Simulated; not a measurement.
# Ga4Eu, a composed functional: a self-consistent calculation at fixed positions

Program: an electronic-structure code (development build), plane waves with its own PAW datasets. The cell matches entry 1524757 of the Crystallography Open Database, at 1.005 times its volume per atom.

## Input

Lengths are in Å, energies in eV and positions fractional. Keys for the starting density, mixing and convergence are left out.

```yaml
crystal:
  lattice:
    - [-2.21399913, 2.21399913, 5.36969924]
    - [2.21399913, -2.21399913, 5.36969924]
    - [2.21399913, 2.21399913, -5.36969924]
  atoms:
    - { symbol: Ga, position: [0.75, 0.25, 0.5] }
    - { symbol: Ga, position: [0.25, 0.75, 0.5] }
    - { symbol: Ga, position: [0.38, 0.38, 0.0] }
    - { symbol: Ga, position: [0.62, 0.62, 0.0] }
    - { symbol: Eu, position: [0.0, 0.0, 0.0], spin: 7.0 }
kpoints:
  mp_grid: { grid: [3, 3, 4], shift: [0, 0, 0] }
magnetization:
  spin_polarized: true
scf:
  occupations: { method: fermi_dirac }
hamiltonian:
  pseudopotentials: { kind: paw }
  xc:
    exchange: pbe
    correlation: pbe
    exx: { coeff: 0.156, omega: 0.141 }
basis:
  ecutwfc: 420
```

## Result

The hybrid ran on the mesh above. Its free energy and density were then corrected to a 5×5×6 mesh, by adding the change that a PBE run showed between the two meshes.

- Free energy: -23903.2150 eV per cell, -4780.6430 eV per atom (its zero depends on the PAW datasets)
- Valence electrons: 69
- k-points at the start of the run: 14
- Spin: collinear
- Total spin moment of the cell: about 7.0 μB

Electrons near each atom are the smooth valence density's integral over a sphere (radii in Å: Ga 1.40, Eu 1.40). The spheres may overlap, only waves up to 11 Å⁻¹ are summed, and the values aren't ionic charges. The spin moments are the program's own, from other spheres that don't overlap.

| Atom | Electrons | Spin moment, μB |
|---|---|---|
| Ga 1 | 12.07 | -0.01 |
| Ga 2 | 12.07 | -0.01 |
| Ga 3 | 12.13 | -0.01 |
| Ga 4 | 12.13 | -0.01 |
| Eu 5 | 14.79 | 6.91 |

Long-wave Fourier components of the smooth valence density, as its integral over the cell times exp(-iG·r), in electrons:

| h k l | d, Å | Re | Im |
|---|---|---|---|
| 1 1 -1 | 5.370 | -7.52 | 0.00 |
| 0 1 0 | 4.094 | -3.18 | 0.00 |
| 0 1 -1 | 4.094 | -3.18 | 0.00 |
| 1 0 0 | 4.094 | -3.18 | 0.00 |
| 1 0 -1 | 4.094 | -3.18 | 0.00 |
| 0 0 1 | 3.131 | 10.1 | 0.00 |
| 1 -1 0 | 3.131 | 10.0 | 0.00 |
| 1 2 -2 | 2.784 | 20.2 | 0.00 |
| 1 2 -1 | 2.784 | 20.2 | 0.00 |
| 2 1 -2 | 2.784 | 20.2 | 0.00 |
| 2 1 -1 | 2.784 | 20.2 | 0.00 |
| 0 2 -1 | 2.705 | 27.0 | 0.00 |
| 1 1 0 | 2.705 | 27.0 | 0.00 |
| 1 1 -2 | 2.705 | 27.0 | 0.00 |

This state isn't known to be the ground state.
